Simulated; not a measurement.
# FeCrIrCo, PBE: a self-consistent calculation at fixed positions

Program: an electronic-structure code (development build), plane waves with its own PAW datasets. The cell is a known structure type with other elements put in, at an estimated volume, with no exact symmetry. It was generated, and needn't be a real material.

## Input

Lengths are in Å, energies in eV and positions fractional. Keys for the starting density, mixing and convergence are left out.

```yaml
crystal:
  lattice:
    - [0.25955686, 2.80572327, 2.86725266]
    - [2.8495554, -0.01109855, 2.84875734]
    - [2.99206333, 2.92842315, 0.09847897]
  atoms:
    - { symbol: Fe, position: [0.968560094, 0.045939077, 0.002761526], spin: 2.45, spin_axis: [0.0, 0.0, 1.0] }
    - { symbol: Cr, position: [0.245013567, 0.225528893, 0.266375515], spin: 1.84, spin_axis: [0.86603, 0.0, -0.5] }
    - { symbol: Ir, position: [0.505379989, 0.500766533, 0.496148522] }
    - { symbol: Co, position: [0.743953328, 0.724491019, 0.732911495], spin: 1.84, spin_axis: [-0.86603, 0.0, -0.5] }
kpoints:
  mp_grid: { grid: [6, 6, 5], shift: [0.5, 0.0, 0.0] }
magnetization:
  noncollinear: true
  spin_orbit: false
scf:
  occupations: { method: fermi_dirac }
hamiltonian:
  pseudopotentials: { kind: paw }
  xc: pbe
basis:
  ecutwfc: 420
```

## Result

The moments were held by a constraint that the input above leaves out: spin_locking {"lock_directions": true}.

- Free energy: -24918.2798 eV per cell, -6229.5699 eV per atom (its zero depends on the PAW datasets)
- Energy extrapolated to zero smearing: -24918.1776 eV per cell
- Valence electrons: 64
- k-points at the start of the run: 90
- Spin: spinor wavefunctions
- Total spin moment of the cell: about (0.0, 0.0, 1.7) μB

Electrons near each atom are the smooth valence density's integral over a sphere (radii in Å: Fe 1.40, Cr 1.40, Ir 1.40, Co 1.39). The spheres may overlap, only waves up to 11 Å⁻¹ are summed, and the values aren't ionic charges. The spin moments are the program's own, under a smooth weight round each atom that overlaps its neighbours', so an atom can show some of a neighbour's spin and they needn't add up to the total.

| Atom | Electrons | Spin moment (x, y, z), μB |
|---|---|---|
| Fe 1 | 16.34 | 0.00, 0.00, 1.73 |
| Cr 2 | 14.29 | 0.03, 0.00, 0.00 |
| Ir 3 | 16.51 | 0.00, 0.00, -0.03 |
| Co 4 | 17.52 | 0.00, 0.00, 0.03 |

Long-wave Fourier components of the smooth valence density, as its integral over the cell times exp(-iG·r), in electrons:

| h k l | d, Å | Re | Im |
|---|---|---|---|
| 1 1 1 | 3.393 | 4.27 | -3.81 |
| 0 0 1 | 3.320 | -1.25 | 2.73 |
| 0 1 0 | 3.202 | 0.26 | -0.16 |
| 1 0 0 | 3.121 | 0.98 | 5.89 |
| 1 0 1 | 2.869 | -0.84 | 0.79 |
| 1 1 0 | 2.808 | -0.55 | -5.47 |
| 0 1 1 | 2.779 | -1.00 | -6.82 |
| 1 1 2 | 2.092 | 30.8 | 2.81 |
| 0 1 -1 | 2.012 | 29.8 | -0.24 |
| 1 2 1 | 2.011 | 28.4 | 2.48 |
| 2 1 1 | 2.002 | 29.5 | 4.43 |
| 1 0 -1 | 1.942 | 28.8 | 1.62 |
| 1 -1 0 | 1.912 | 27.5 | 1.70 |
| 2 1 2 | 1.770 | -0.74 | 2.67 |
